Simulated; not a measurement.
# PtFe3N, PBE: a self-consistent calculation at fixed positions

Program: an electronic-structure code (development build), plane waves with its own PAW datasets. The cell is a known structure type with other elements put in, then strained and with its atoms displaced. It was generated, and needn't be a real material.

## Input

Lengths are in Å, energies in eV and positions fractional. Keys for the starting density, mixing and convergence are left out.

```yaml
crystal:
  lattice:
    - [3.829674, 0.020328, 0.020597]
    - [0.020328, 3.878591, -0.018024]
    - [0.020597, -0.018024, 3.855329]
  atoms:
    - { symbol: Pt, position: [0.012357, 0.988437, 0.976767] }
    - { symbol: Fe, position: [0.026892, 0.528179, 0.532564] }
    - { symbol: Fe, position: [0.562012, 0.019155, 0.522987] }
    - { symbol: Fe, position: [0.457846, 0.528339, 0.014368] }
    - { symbol: "N", position: [0.459339, 0.507506, 0.528495] }
kpoints:
  mp_grid: { grid: [5, 5, 5], shift: [0.5, 0.0, 0.5] }
magnetization:
  spin_polarized: false
scf:
  occupations: { method: fermi_dirac }
  lower_state_search: "off"
hamiltonian:
  pseudopotentials: { kind: paw }
  xc: pbe
basis:
  ecutwfc: 420
```

## Result

- Free energy: -26347.4083 eV per cell, -5269.4817 eV per atom (its zero depends on the PAW datasets)
- Energy extrapolated to zero smearing: -26347.2291 eV per cell
- Valence electrons: 71
- k-points at the start of the run: 63
- Spin: not polarised

Electrons near each atom are the smooth valence density's integral over a sphere (radii in Å: Pt 1.40, Fe 1.40, N 1.02). The spheres may overlap, only waves up to 11 Å⁻¹ are summed, and the values aren't ionic charges.

| Atom | Electrons |
|---|---|
| Pt 1 | 17.09 |
| Fe 2 | 16.68 |
| Fe 3 | 16.13 |
| Fe 4 | 16.29 |
| N 5 | 5.27 |

Long-wave Fourier components of the smooth valence density, as the integral over the cell of the density times exp(-iG·r), in electrons:

| h k l | d, Å | Re | Im |
|---|---|---|---|
| 0 1 0 | 3.878 | -3.32 | 4.16 |
| 0 0 1 | 3.855 | -3.33 | 5.92 |
| 1 0 0 | 3.829 | -2.29 | -2.66 |
| 0 1 -1 | 2.747 | 2.10 | 0.69 |
| 1 1 0 | 2.740 | 4.02 | 10.6 |
| 1 0 1 | 2.732 | 1.46 | -2.49 |
| 0 1 1 | 2.721 | 1.73 | 3.14 |
| 1 -1 0 | 2.711 | 1.12 | 6.87 |
| 1 0 -1 | 2.702 | 1.83 | -7.57 |
| 1 1 1 | 2.234 | 29.5 | -9.56 |
| 1 -1 1 | 2.232 | 31.4 | -2.70 |
| 1 1 -1 | 2.232 | 32.1 | -5.10 |
| 1 -1 -1 | 2.203 | 30.9 | 2.12 |
| 0 2 0 | 1.939 | 31.0 | -6.89 |

This state isn't known to be the ground state. Spin polarisation was switched off, and a magnetic state may lie much lower.
